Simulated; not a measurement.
# SrTa, r2SCAN: a self-consistent calculation at fixed positions

Program: an electronic-structure code (development build), plane waves with its own PAW datasets. The system is an isolated atom, molecule or cluster in a periodic box.

## Input

Lengths are in Å, energies in eV and positions fractional. Keys for the starting density, mixing and convergence are left out.

```yaml
crystal:
  lattice:
    - [12.347594, 0.0, 0.0]
    - [0.0, 13.691801, 0.0]
    - [0.0, 0.0, 11.716569]
  atoms:
    - { symbol: Sr, position: [0.200011, 0.592188, 0.312561] }
    - { symbol: Ta, position: [0.397242, 0.343879, 0.337823] }
kpoints:
  mp_grid: { grid: [1, 1, 1], shift: [0.0, 0.0, 0.0] }
magnetization:
  spin_polarized: false
scf:
  occupations: { method: fermi_dirac }
  lower_state_search: "off"
hamiltonian:
  pseudopotentials: { kind: paw }
  xc: r2scan
basis:
  ecutwfc: 500
```

## Result

- Free energy: -13488.3093 eV per cell, -6744.1546 eV per atom (its zero depends on the PAW datasets)
- Energy extrapolated to zero smearing: -13488.1091 eV per cell
- Valence electrons: 23
- k-points at the start of the run: 1
- Spin: not polarised

Electrons near each atom are the smooth valence density's integral over a sphere (radii in Å: Sr 1.40, Ta 1.40). The spheres may overlap, only waves up to 11 Å⁻¹ are summed, and the values aren't ionic charges.

| Atom | Electrons |
|---|---|
| Sr 1 | 7.86 |
| Ta 2 | 10.72 |

Long-wave Fourier components of the smooth valence density, as its integral over the cell times exp(-iG·r), in electrons:

| h k l | d, Å | Re | Im |
|---|---|---|---|
| 0 1 0 | 13.692 | -14.8 | -5.31 |
| 1 0 0 | 12.348 | -7.07 | -16.2 |
| 0 0 1 | 11.717 | -9.97 | -19.0 |
| 1 1 0 | 9.170 | 1.63 | 20.3 |
| 1 -1 0 | 9.170 | 4.51 | 1.55 |
| 0 1 1 | 8.902 | 2.25 | 15.7 |
| 0 1 -1 | 8.902 | 10.2 | -8.99 |
| 1 0 1 | 8.499 | -9.66 | 12.4 |
| 1 0 -1 | 8.499 | 17.4 | 1.30 |
| 1 1 1 | 7.221 | 16.4 | -10.4 |
| 1 1 -1 | 7.221 | -17.4 | -7.48 |
| 1 -1 1 | 7.221 | -1.58 | -3.27 |
| 1 -1 -1 | 7.221 | -4.76 | 3.20 |
| 0 2 0 | 6.846 | -0.98 | 2.97 |

This state isn't known to be the ground state.
